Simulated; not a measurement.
# W2Li2O8Ti, PBE: a self-consistent calculation at fixed positions

Program: an electronic-structure code (development build), plane waves with its own PAW datasets. The cell is a known structure type with other elements put in, at an estimated volume. It was generated, and needn't be a real material.

## Input

Lengths are in Å, energies in eV and positions fractional. Keys for the starting density, mixing and convergence are left out.

```yaml
crystal:
  lattice:
    - [4.99732665, 0.0, 0.0]
    - [-2.45162292, 5.15150381, 0.0]
    - [0.15361642, 2.22632112, 5.51328305]
  atoms:
    - { symbol: W, position: [0.2643, 0.5337, 0.6649], spin: 1.0 }
    - { symbol: W, position: [0.7357, 0.4663, 0.3351], spin: 1.0 }
    - { symbol: Li, position: [0.027, 0.072, 0.254] }
    - { symbol: Li, position: [0.973, 0.928, 0.746] }
    - { symbol: O, position: [0.9678, 0.2421, 0.9231] }
    - { symbol: O, position: [0.0322, 0.7579, 0.0769] }
    - { symbol: O, position: [0.5136, 0.7499, 0.81] }
    - { symbol: O, position: [0.4864, 0.2501, 0.19] }
    - { symbol: O, position: [0.5482, 0.7218, 0.3299] }
    - { symbol: O, position: [0.4518, 0.2782, 0.6701] }
    - { symbol: O, position: [0.0437, 0.7276, 0.543] }
    - { symbol: O, position: [0.9563, 0.2724, 0.457] }
    - { symbol: Ti, position: [0.5, 0.0, 0.0], spin: 1.0 }
kpoints:
  mp_grid: { grid: [4, 4, 3], shift: [0.0, 0.0, 0.0] }
magnetization:
  spin_polarized: true
scf:
  occupations: { method: fermi_dirac }
hamiltonian:
  pseudopotentials: { kind: paw }
  xc: pbe
basis:
  ecutwfc: 420
```

## Result

- Free energy: -28227.8481 eV per cell, -2171.3729 eV per atom (its zero depends on the PAW datasets)
- Energy extrapolated to zero smearing: -28227.7708 eV per cell
- Valence electrons: 94
- k-points at the start of the run: 26
- Spin: collinear
- Total spin moment of the cell: about 1.9 μB

Electrons near each atom are the smooth valence density's integral over a sphere (radii in Å: W 1.40, Li 1.40, O 0.95, Ti 1.40). The spheres may overlap, only waves up to 11 Å⁻¹ are summed, and the values aren't ionic charges. The spin moments are the program's own, from other spheres that don't overlap.

| Atom | Electrons | Spin moment, μB |
|---|---|---|
| W 1 | 13.37 | 0.14 |
| W 2 | 13.37 | 0.14 |
| Li 3 | 3.33 | 0.00 |
| Li 4 | 3.33 | 0.00 |
| O 5 | 5.78 | -0.01 |
| O 6 | 5.78 | -0.01 |
| O 7 | 5.78 | -0.01 |
| O 8 | 5.78 | -0.01 |
| O 9 | 5.75 | 0.00 |
| O 10 | 5.75 | 0.00 |
| O 11 | 5.74 | 0.01 |
| O 12 | 5.74 | 0.01 |
| Ti 13 | 11.06 | 0.86 |

Long-wave Fourier components of the smooth valence density, as its integral over the cell times exp(-iG·r), in electrons:

| h k l | d, Å | Re | Im |
|---|---|---|---|
| 0 0 1 | 5.513 | -3.54 | 0.00 |
| 0 1 0 | 4.777 | -9.39 | 0.00 |
| 0 1 1 | 4.551 | 17.7 | 0.00 |
| 1 -1 0 | 4.428 | -7.31 | 0.00 |
| 1 0 0 | 4.426 | -6.46 | 0.00 |
| 1 0 1 | 3.836 | 8.74 | 0.00 |
| 1 -1 -1 | 3.741 | 10.7 | 0.00 |
| 1 -1 1 | 3.221 | -21.5 | 0.00 |
| 1 0 -1 | 3.163 | -20.3 | 0.00 |
| 0 1 -1 | 3.084 | 20.0 | 0.00 |
| 0 1 2 | 2.904 | 11.4 | 0.00 |
| 1 1 1 | 2.803 | -18.8 | 0.00 |
| 1 -2 -1 | 2.767 | -18.0 | 0.00 |
| 0 0 2 | 2.757 | -1.69 | 0.00 |

This state isn't known to be the ground state.
